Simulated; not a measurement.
# Ta6Al2C4, r2SCAN: a self-consistent calculation at fixed positions

Program: an electronic-structure code (development build), plane waves with its own PAW datasets. The cell is strained, with displaced atoms. It was generated, and needn't be a real material. It carries a charge of -1 e.

## Input

Lengths are in Å, energies in eV and positions fractional. Keys for the starting density, mixing and convergence are left out.

```yaml
crystal:
  lattice:
    - [3.168509, -0.053176, -0.024727]
    - [-1.630306, 2.743611, 0.010648]
    - [-0.153125, -0.012263, 18.925403]
  atoms:
    - { symbol: Ta, position: [0.702623, 0.334681, 0.620837] }
    - { symbol: Ta, position: [0.336481, 0.580196, 0.14291] }
    - { symbol: Ta, position: [0.761245, 0.380406, 0.853647] }
    - { symbol: Ta, position: [0.319688, 0.702834, 0.368768] }
    - { symbol: Ta, position: [0.896587, 0.944547, 0.503486] }
    - { symbol: Ta, position: [0.045334, 0.971758, 0.989394] }
    - { symbol: Al, position: [0.946801, 0.895327, 0.746896] }
    - { symbol: Al, position: [0.959211, 0.898064, 0.26184] }
    - { symbol: C, position: [0.295944, 0.630573, 0.567055] }
    - { symbol: C, position: [0.629923, 0.347862, 0.073503] }
    - { symbol: C, position: [0.396653, 0.702262, 0.938528] }
    - { symbol: C, position: [0.637123, 0.301155, 0.432888] }
kpoints:
  mp_grid: { grid: [7, 7, 1], shift: [0.5, 0.0, 0.5] }
magnetization:
  spin_polarized: false
scf:
  occupations: { method: fermi_dirac, width: 0.0279 }
  lower_state_search: "off"
hamiltonian:
  pseudopotentials: { kind: paw }
  xc: r2scan
total_charge: -1
basis:
  ecutwfc: 500
```

## Result

- Free energy: -61740.0534 eV per cell, -5145.0045 eV per atom (its zero depends on the PAW datasets)
- Energy extrapolated to zero smearing: -61740.0474 eV per cell
- Valence electrons: 101
- k-points at the start of the run: 25
- Spin: not polarised

Electrons near each atom are the smooth valence density's integral over a sphere (radii in Å: Ta 1.40, Al 1.40, C 1.06). The spheres may overlap, only waves up to 11 Å⁻¹ are summed, and the values aren't ionic charges.

| Atom | Electrons |
|---|---|
| Ta 1 | 11.87 |
| Ta 2 | 11.43 |
| Ta 3 | 11.32 |
| Ta 4 | 11.63 |
| Ta 5 | 11.90 |
| Ta 6 | 11.82 |
| Al 7 | 2.31 |
| Al 8 | 2.36 |
| C 9 | 4.46 |
| C 10 | 4.00 |
| C 11 | 4.22 |
| C 12 | 4.17 |

Long-wave Fourier components of the smooth valence density, as the integral over the cell of the density times exp(-iG·r), in electrons:

| h k l | d, Å | Re | Im |
|---|---|---|---|
| 0 0 1 | 18.924 | -2.54 | 0.44 |
| 0 0 2 | 9.462 | 22.6 | 0.82 |
| 0 0 3 | 6.308 | -4.01 | 3.51 |
| 0 0 4 | 4.731 | -15.7 | -1.87 |
| 0 0 5 | 3.785 | 7.59 | 5.98 |
| 0 0 6 | 3.154 | 13.9 | 3.76 |
| 1 -1 0 | 2.777 | -4.34 | 0.26 |
| 1 -1 -1 | 2.753 | -6.48 | 0.03 |
| 1 -1 1 | 2.742 | 14.5 | -5.46 |
| 0 1 0 | 2.716 | -6.30 | 2.74 |
| 0 0 7 | 2.703 | 2.90 | 3.57 |
| 1 0 0 | 2.696 | -1.18 | 3.05 |
| 0 1 -1 | 2.689 | -11.4 | -1.22 |
| 0 1 1 | 2.688 | 7.55 | -0.76 |

This state isn't known to be the ground state.
